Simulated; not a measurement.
# CuSmO2, r2SCAN: a self-consistent calculation at fixed positions

Program: an electronic-structure code (development build), plane waves with its own PAW datasets. The cell matches entry 9008172 of the Crystallography Open Database, at 1.034 times its volume per atom.

## Input

Lengths are in Å, energies in eV and positions fractional. Keys for the starting density, mixing and convergence are left out.

```yaml
crystal:
  lattice:
    - [1.850755, 3.205599, 0.0]
    - [-1.850755, 3.205599, 0.0]
    - [0.0, -2.137066, 5.757901]
  atoms:
    - { symbol: Cu, position: [0.0, 0.0, 0.0] }
    - { symbol: Sm, position: [0.5, 0.5, 0.5] }
    - { symbol: O, position: [0.108, 0.108, 0.324] }
    - { symbol: O, position: [0.892, 0.892, 0.676] }
kpoints:
  mp_grid: { grid: [6, 6, 3], shift: [0.0, 0.0, 0.0] }
magnetization:
  spin_polarized: false
scf:
  occupations: { method: methfessel_paxton, width: 0.0575 }
  lower_state_search: standard
hamiltonian:
  pseudopotentials: { kind: paw }
  xc: r2scan
basis:
  ecutwfc: 500
```

## Result

- Free energy: -16025.6063 eV per cell, -4006.4016 eV per atom (its zero depends on the PAW datasets)
- Energy extrapolated to zero smearing: -16025.6067 eV per cell
- Valence electrons: 47
- k-points at the start of the run: 34
- Spin: not polarised

Electrons near each atom are the smooth valence density's integral over a sphere (radii in Å: Cu 1.40, Sm 1.40, O 0.95). The spheres may overlap, only waves up to 11 Å⁻¹ are summed, and the values aren't ionic charges.

| Atom | Electrons |
|---|---|
| Cu 1 | 18.82 |
| Sm 2 | 13.67 |
| O 3 | 5.72 |
| O 4 | 5.72 |

Long-wave Fourier components of the smooth valence density, as its integral over the cell times exp(-iG·r), in electrons:

| h k l | d, Å | Re | Im |
|---|---|---|---|
| 0 0 1 | 5.758 | -0.64 | 0.00 |
| 1 1 -1 | 3.152 | 13.1 | 0.00 |
| 0 1 0 | 3.152 | 13.1 | 0.00 |
| 1 0 0 | 3.152 | 13.1 | 0.00 |
| 1 1 0 | 3.005 | 25.1 | 0.00 |
| 0 1 -1 | 3.005 | 25.1 | 0.00 |
| 1 0 -1 | 3.005 | 25.1 | 0.00 |
| 0 0 2 | 2.879 | 17.4 | 0.00 |
| 1 1 -2 | 2.574 | 13.5 | 0.00 |
| 0 1 1 | 2.574 | 13.5 | 0.00 |
| 1 0 1 | 2.574 | 13.5 | 0.00 |
| 1 1 1 | 2.350 | -0.96 | 0.00 |
| 0 1 -2 | 2.350 | -0.96 | 0.00 |
| 1 0 -2 | 2.350 | -0.96 | 0.00 |

This state isn't known to be the ground state.
